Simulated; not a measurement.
# Br2N2Hf2, a composed functional: a self-consistent calculation at fixed positions

Program: an electronic-structure code (development build), plane waves with its own PAW datasets. The cell is strained, with displaced atoms. It was generated, and needn't be a real material.

## Input

Lengths are in Å, energies in eV and positions fractional. Keys for the starting density, mixing and convergence are left out.

```yaml
crystal:
  lattice:
    - [3.871396, 0.118271, -0.028598]
    - [0.102308, 3.458312, 0.073192]
    - [-0.06005, 0.177673, 8.468975]
  atoms:
    - { symbol: Br, position: [0.235633, 0.248413, 0.333327] }
    - { symbol: Br, position: [0.739817, 0.768564, 0.668851] }
    - { symbol: "N", position: [0.259971, 0.23745, 0.95084] }
    - { symbol: "N", position: [0.748297, 0.758495, 0.048438] }
    - { symbol: Hf, position: [0.27899, 0.763175, 0.097976] }
    - { symbol: Hf, position: [0.751361, 0.266494, 0.902743] }
kpoints:
  mp_grid: { grid: [3, 4, 1], shift: [0, 0, 0] }
magnetization:
  spin_polarized: false
scf:
  occupations: { method: fermi_dirac, width: 0.0219 }
hamiltonian:
  pseudopotentials: { kind: paw }
  xc:
    exchange: hjs_pbesol
    correlation: pbesol
    exx: { coeff: 0.296, omega: 0.188 }
basis:
  ecutwfc: 420
```

## Result

The hybrid ran on the mesh above. Its free energy and density were then corrected to a 5×5×2 mesh, by adding the change that a PBEsol run showed between the two meshes.

- Free energy: -37551.3624 eV per cell, -6258.5604 eV per atom (its zero depends on the PAW datasets)
- Valence electrons: 76
- k-points at the start of the run: 7
- Spin: not polarised

Electrons near each atom are the smooth valence density's integral over a sphere (radii in Å: Br 1.40, N 1.02, Hf 1.40). The spheres may overlap, only waves up to 11 Å⁻¹ are summed, and the values aren't ionic charges.

| Atom | Electrons |
|---|---|
| Br 1 | 6.20 |
| Br 2 | 6.21 |
| N 3 | 5.30 |
| N 4 | 5.33 |
| Hf 5 | 24.77 |
| Hf 6 | 24.68 |

Long-wave Fourier components of the smooth valence density, as its integral over the cell times exp(-iG·r), in electrons:

| h k l | d, Å | Re | Im |
|---|---|---|---|
| 0 0 1 | 8.463 | 42.8 | -0.03 |
| 0 0 2 | 4.231 | 16.3 | 0.03 |
| 1 0 0 | 3.866 | -3.64 | 0.33 |
| 1 0 -1 | 3.538 | 22.7 | -1.16 |
| 1 0 1 | 3.495 | -28.6 | 1.87 |
| 0 1 0 | 3.451 | 0.58 | 0.03 |
| 0 1 1 | 3.245 | 17.3 | -1.56 |
| 0 1 -1 | 3.149 | -17.2 | 1.64 |
| 1 0 -2 | 2.878 | 21.9 | -3.05 |
| 1 0 2 | 2.831 | -24.3 | 3.40 |
| 0 0 3 | 2.821 | 0.42 | -0.03 |
| 0 1 2 | 2.732 | 38.5 | -3.16 |
| 1 1 0 | 2.656 | 20.4 | -5.98 |
| 0 1 -2 | 2.620 | -36.8 | 2.76 |

This state isn't known to be the ground state.
